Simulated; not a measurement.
# PrGeO3, BLYP: a self-consistent calculation at fixed positions

Program: an electronic-structure code (development build), plane waves with its own PAW datasets. The cell is a known structure type with other elements put in, at an estimated volume. It was generated, and needn't be a real material.

## Input

Lengths are in Å, energies in eV and positions fractional. Keys for the starting density, mixing and convergence are left out.

```yaml
crystal:
  lattice:
    - [3.78969494, 0.0, 0.0]
    - [0.0, 3.78969494, 0.0]
    - [0.0, 0.0, 3.78969494]
  atoms:
    - { symbol: Pr, position: [0.0, 0.0, 0.0] }
    - { symbol: Ge, position: [0.5, 0.5, 0.5] }
    - { symbol: O, position: [0.0, 0.5, 0.5] }
    - { symbol: O, position: [0.5, 0.0, 0.5] }
    - { symbol: O, position: [0.5, 0.5, 0.0] }
kpoints:
  mp_grid: { grid: [5, 5, 5], shift: [0.5, 0.5, 0.5] }
magnetization:
  spin_polarized: false
scf:
  occupations: { method: fermi_dirac }
  lower_state_search: "off"
hamiltonian:
  pseudopotentials: { kind: paw }
  xc: blyp
basis:
  ecutwfc: 420
```

## Result

- Free energy: -12969.2585 eV per cell, -2593.8517 eV per atom (its zero depends on the PAW datasets)
- Energy extrapolated to zero smearing: -12969.0269 eV per cell
- Valence electrons: 45
- k-points at the start of the run: 10
- Spin: not polarised

Electrons near each atom are the smooth valence density's integral over a sphere (radii in Å: Pr 1.40, Ge 1.40, O 0.95). The spheres may overlap, only waves up to 11 Å⁻¹ are summed, and the values aren't ionic charges.

| Atom | Electrons |
|---|---|
| Pr 1 | 10.52 |
| Ge 2 | 14.64 |
| O 3 | 5.83 |
| O 4 | 5.83 |
| O 5 | 5.83 |

Long-wave Fourier components of the smooth valence density, as its integral over the cell times exp(-iG·r), in electrons:

| h k l | d, Å | Re | Im |
|---|---|---|---|
| 0 0 1 | 3.790 | -8.27 | 0.00 |
| 0 1 0 | 3.790 | -8.27 | 0.00 |
| 1 0 0 | 3.790 | -8.27 | 0.00 |
| 0 1 1 | 2.680 | 9.59 | 0.00 |
| 0 1 -1 | 2.680 | 9.59 | 0.00 |
| 1 0 1 | 2.680 | 9.59 | 0.00 |
| 1 0 -1 | 2.680 | 9.59 | 0.00 |
| 1 1 0 | 2.680 | 9.59 | 0.00 |
| 1 -1 0 | 2.680 | 9.59 | 0.00 |
| 1 1 1 | 2.188 | 5.71 | 0.00 |
| 1 1 -1 | 2.188 | 5.71 | 0.00 |
| 1 -1 1 | 2.188 | 5.71 | 0.00 |
| 1 -1 -1 | 2.188 | 5.71 | 0.00 |
| 0 0 2 | 1.895 | 17.7 | 0.00 |

This state isn't known to be the ground state.
